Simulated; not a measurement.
# InPd2Nd, r2SCAN: a self-consistent calculation at fixed positions

Program: an electronic-structure code (development build), plane waves with its own PAW datasets. The cell is a known structure type with other elements put in, at an estimated volume. It was generated, and needn't be a real material.

## Input

Lengths are in Å, energies in eV and positions fractional. Keys for the starting density, mixing and convergence are left out.

```yaml
crystal:
  lattice:
    - [0.0, 3.453976, 3.453976]
    - [3.453976, 0.0, 3.453976]
    - [3.453976, 3.453976, 0.0]
  atoms:
    - { symbol: In, position: [0.0, 0.0, 0.0] }
    - { symbol: Pd, position: [0.25, 0.25, 0.25] }
    - { symbol: Pd, position: [0.75, 0.75, 0.75] }
    - { symbol: Nd, position: [0.5, 0.5, 0.5] }
kpoints:
  mp_grid: { grid: [5, 5, 5], shift: [0.0, 0.0, 0.0] }
magnetization:
  spin_polarized: false
scf:
  occupations: { method: fermi_dirac }
  lower_state_search: standard
hamiltonian:
  pseudopotentials: { kind: paw }
  xc: r2scan
basis:
  ecutwfc: 500
```

## Result

- Free energy: -26928.7703 eV per cell, -6732.1926 eV per atom (its zero depends on the PAW datasets)
- Energy extrapolated to zero smearing: -26928.5738 eV per cell
- Valence electrons: 63
- k-points at the start of the run: 63 (the crystal's symmetry wasn't imposed)
- Spin: not polarised

Electrons near each atom are the smooth valence density's integral over a sphere (radii in Å: In 1.40, Pd 1.40, Nd 1.40). The spheres may overlap, only waves up to 11 Å⁻¹ are summed, and the values aren't ionic charges.

| Atom | Electrons |
|---|---|
| In 1 | 11.48 |
| Pd 2 | 17.29 |
| Pd 3 | 17.29 |
| Nd 4 | 11.57 |

Long-wave Fourier components of the smooth valence density, as the integral over the cell of the density times exp(-iG·r), in electrons:

| h k l | d, Å | Re | Im |
|---|---|---|---|
| 0 0 1 | 3.988 | 0.56 | 0.00 |
| 0 1 0 | 3.988 | 0.56 | 0.00 |
| 1 0 0 | 3.988 | 0.56 | 0.00 |
| 1 1 1 | 3.988 | 0.56 | 0.00 |
| 0 1 1 | 3.454 | -9.73 | 0.00 |
| 1 0 1 | 3.454 | -9.73 | 0.00 |
| 1 1 0 | 3.454 | -9.73 | 0.00 |
| 0 1 -1 | 2.442 | 30.1 | 0.00 |
| 1 0 -1 | 2.442 | 30.1 | 0.00 |
| 1 1 2 | 2.442 | 30.1 | 0.00 |
| 1 2 1 | 2.442 | 30.1 | 0.00 |
| 1 -1 0 | 2.442 | 30.1 | 0.00 |
| 2 1 1 | 2.442 | 30.1 | 0.00 |
| 0 1 2 | 2.083 | 1.54 | 0.00 |

This state isn't known to be the ground state. Spin polarisation was switched off, and a magnetic state may lie much lower.
